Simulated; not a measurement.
# GaBaGeH, r2SCAN: a self-consistent calculation at fixed positions

Program: an electronic-structure code (development build), plane waves with its own PAW datasets. The cell matches entry 4124024 of the Crystallography Open Database, at 1.033 times its volume per atom.

## Input

Lengths are in Å, energies in eV and positions fractional. Keys for the starting density, mixing and convergence are left out.

```yaml
crystal:
  lattice:
    - [2.211764, 3.830884, 0.0]
    - [-2.211764, 3.830884, 0.0]
    - [0.0, 0.0, 5.326167]
  atoms:
    - { symbol: Ga, position: [0.6667, 0.6666, 0.5506] }
    - { symbol: Ba, position: [0.0, 0.0, 0.0] }
    - { symbol: Ge, position: [0.3333, 0.3334, 0.4463] }
    - { symbol: H, position: [0.6667, 0.6666, 0.883] }
kpoints:
  mp_grid: { grid: [5, 5, 4], shift: [0.0, 0.0, 0.0] }
magnetization:
  spin_polarized: false
scf:
  occupations: { method: cold, width: 0.0815 }
  lower_state_search: "off"
hamiltonian:
  pseudopotentials: { kind: paw }
  xc: r2scan
basis:
  ecutwfc: 500
```

## Result

- Free energy: -14075.9546 eV per cell, -3518.9886 eV per atom (its zero depends on the PAW datasets)
- Energy extrapolated to zero smearing: -14075.9547 eV per cell
- Valence electrons: 38
- k-points at the start of the run: 33
- Spin: not polarised

Electrons near each atom are the smooth valence density's integral over a sphere (radii in Å: Ga 1.40, Ba 1.40, Ge 1.40, H 0.66). The spheres may overlap, only waves up to 11 Å⁻¹ are summed, and the values aren't ionic charges.

| Atom | Electrons |
|---|---|
| Ga 1 | 12.06 |
| Ba 2 | 7.35 |
| Ge 3 | 12.93 |
| H 4 | 0.68 |

Long-wave Fourier components of the smooth valence density, as its integral over the cell times exp(-iG·r), in electrons:

| h k l | d, Å | Re | Im |
|---|---|---|---|
| 0 0 1 | 5.326 | -14.9 | 0.08 |
| 0 1 0 | 3.831 | -6.17 | -0.02 |
| 1 1 0 | 3.831 | -6.16 | 0.02 |
| 1 0 0 | 3.831 | -6.16 | -0.02 |
| 0 1 1 | 3.110 | 6.59 | 0.92 |
| 0 1 -1 | 3.110 | 18.2 | 1.00 |
| 1 0 1 | 3.110 | 6.58 | 0.92 |
| 1 0 -1 | 3.110 | 18.2 | 1.00 |
| 1 1 1 | 3.110 | 18.2 | -1.00 |
| 1 1 -1 | 3.110 | 6.58 | -0.92 |
| 0 0 2 | 2.663 | 16.5 | 1.23 |
| 1 2 0 | 2.212 | 17.4 | 0.00 |
| 1 -1 0 | 2.212 | 17.4 | 0.00 |
| 2 1 0 | 2.212 | 17.4 | 0.00 |

This state isn't known to be the ground state.
